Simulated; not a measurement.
# Y2C2Se6, PBE: a self-consistent calculation at fixed positions

Program: an electronic-structure code (development build), plane waves with its own PAW datasets. The cell is a known structure type with other elements put in, at an estimated volume. It was generated, and needn't be a real material.

## Input

Lengths are in Å, energies in eV and positions fractional. Keys for the starting density, mixing and convergence are left out.

```yaml
crystal:
  lattice:
    - [6.506909, 0.0, 0.0]
    - [-3.253454, 5.635152, 0.0]
    - [-3.253454, 1.878384, 7.119407]
  atoms:
    - { symbol: "Y", position: [0.0, 0.0, 0.0] }
    - { symbol: "Y", position: [0.5, 0.5, 0.5] }
    - { symbol: C, position: [0.25, 0.75, 0.75] }
    - { symbol: C, position: [0.75, 0.25, 0.25] }
    - { symbol: Se, position: [0.52427, 0.75, 0.75] }
    - { symbol: Se, position: [0.25, 0.02427, 0.75] }
    - { symbol: Se, position: [0.97573, 0.47573, 0.75] }
    - { symbol: Se, position: [0.47573, 0.25, 0.25] }
    - { symbol: Se, position: [0.75, 0.97573, 0.25] }
    - { symbol: Se, position: [0.02427, 0.52427, 0.25] }
kpoints:
  mp_grid: { grid: [4, 4, 3], shift: [0.0, 0.0, 0.0] }
magnetization:
  spin_polarized: false
scf:
  occupations: { method: fermi_dirac, width: 0.0154 }
  lower_state_search: "off"
hamiltonian:
  pseudopotentials: { kind: paw }
  xc: pbe
basis:
  ecutwfc: 420
```

## Result

- Free energy: -41015.3783 eV per cell, -4101.5378 eV per atom (its zero depends on the PAW datasets)
- Energy extrapolated to zero smearing: -41015.3738 eV per cell
- Valence electrons: 126
- k-points at the start of the run: 17
- Spin: not polarised

Electrons near each atom are the smooth valence density's integral over a sphere (radii in Å: Y 1.40, C 1.06, Se 1.40). The spheres may overlap, only waves up to 11 Å⁻¹ are summed, and the values aren't ionic charges.

| Atom | Electrons |
|---|---|
| Y 1 | 8.67 |
| Y 2 | 8.67 |
| C 3 | 4.27 |
| C 4 | 4.27 |
| Se 5 | 15.39 |
| Se 6 | 15.39 |
| Se 7 | 15.39 |
| Se 8 | 15.39 |
| Se 9 | 15.39 |
| Se 10 | 15.39 |

Long-wave Fourier components of the smooth valence density, as its integral over the cell times exp(-iG·r), in electrons:

| h k l | d, Å | Re | Im |
|---|---|---|---|
| 1 0 -1 | 4.984 | -9.83 | 0.00 |
| 1 -1 0 | 4.984 | -9.83 | 0.00 |
| 0 1 1 | 4.984 | -9.83 | 0.00 |
| 1 0 1 | 3.876 | 36.1 | 0.00 |
| 1 -1 -2 | 3.876 | 36.1 | 0.00 |
| 0 1 -1 | 3.876 | 36.1 | 0.00 |
| 0 0 2 | 3.560 | -64.7 | 0.00 |
| 2 -1 -1 | 3.253 | -12.5 | 0.00 |
| 1 1 0 | 3.253 | -12.5 | 0.00 |
| 1 -2 -1 | 3.253 | -12.5 | 0.00 |
| 1 1 1 | 2.959 | 49.2 | 0.00 |
| 2 -1 0 | 2.959 | -49.3 | 0.00 |
| 2 -1 -2 | 2.959 | 49.2 | 0.00 |
| 1 1 -1 | 2.959 | -49.2 | 0.00 |

This state isn't known to be the ground state.
